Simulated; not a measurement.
# Cu2Ge2Li, PBE: a self-consistent calculation at fixed positions

Program: an electronic-structure code (development build), plane waves with its own PAW datasets. The cell is a known structure type with other elements put in, at an estimated volume. It was generated, and needn't be a real material.

## Input

Lengths are in Å, energies in eV and positions fractional. Keys for the starting density, mixing and convergence are left out.

```yaml
crystal:
  lattice:
    - [0.0, 3.896421, 0.0]
    - [3.896421, 0.0, 0.0]
    - [1.948211, 1.948211, -4.638597]
  atoms:
    - { symbol: Cu, position: [0.75, 0.25, 0.5] }
    - { symbol: Cu, position: [0.25, 0.75, 0.5] }
    - { symbol: Ge, position: [0.379, 0.379, 0.242] }
    - { symbol: Ge, position: [0.621, 0.621, 0.758] }
    - { symbol: Li, position: [0.0, 0.0, 0.0] }
kpoints:
  mp_grid: { grid: [5, 5, 4], shift: [0.0, 0.0, 0.0] }
magnetization:
  spin_polarized: false
scf:
  occupations: { method: fermi_dirac, width: 0.01 }
  lower_state_search: "off"
hamiltonian:
  pseudopotentials: { kind: paw }
  xc: pbe
basis:
  ecutwfc: 420
```

## Result

- Free energy: -22044.4080 eV per cell, -4408.8816 eV per atom (its zero depends on the PAW datasets)
- Energy extrapolated to zero smearing: -22044.4078 eV per cell
- Valence electrons: 69
- k-points at the start of the run: 33
- Spin: not polarised

Electrons near each atom are the smooth valence density's integral over a sphere (radii in Å: Cu 1.40, Ge 1.40, Li 1.40). The spheres may overlap, only waves up to 11 Å⁻¹ are summed, and the values aren't ionic charges.

| Atom | Electrons |
|---|---|
| Cu 1 | 19.07 |
| Cu 2 | 19.07 |
| Ge 3 | 13.51 |
| Ge 4 | 13.51 |
| Li 5 | 2.55 |

Long-wave Fourier components of the smooth valence density, as its integral over the cell times exp(-iG·r), in electrons:

| h k l | d, Å | Re | Im |
|---|---|---|---|
| 0 0 1 | 4.639 | -30.2 | 0.00 |
| 0 1 0 | 3.592 | -13.4 | 0.00 |
| 0 1 1 | 3.592 | -13.4 | 0.00 |
| 1 0 0 | 3.592 | -13.4 | 0.00 |
| 1 0 1 | 3.592 | -13.4 | 0.00 |
| 1 1 1 | 2.755 | -7.80 | 0.00 |
| 1 -1 0 | 2.755 | -7.79 | 0.00 |
| 0 1 -1 | 2.422 | 12.6 | 0.00 |
| 1 0 -1 | 2.422 | 12.6 | 0.00 |
| 0 1 2 | 2.422 | 12.6 | 0.00 |
| 1 0 2 | 2.422 | 12.6 | 0.00 |
| 1 1 0 | 2.369 | 28.0 | 0.00 |
| 1 1 2 | 2.369 | 28.0 | 0.00 |
| 1 -1 1 | 2.369 | 28.0 | 0.00 |

This state isn't known to be the ground state.
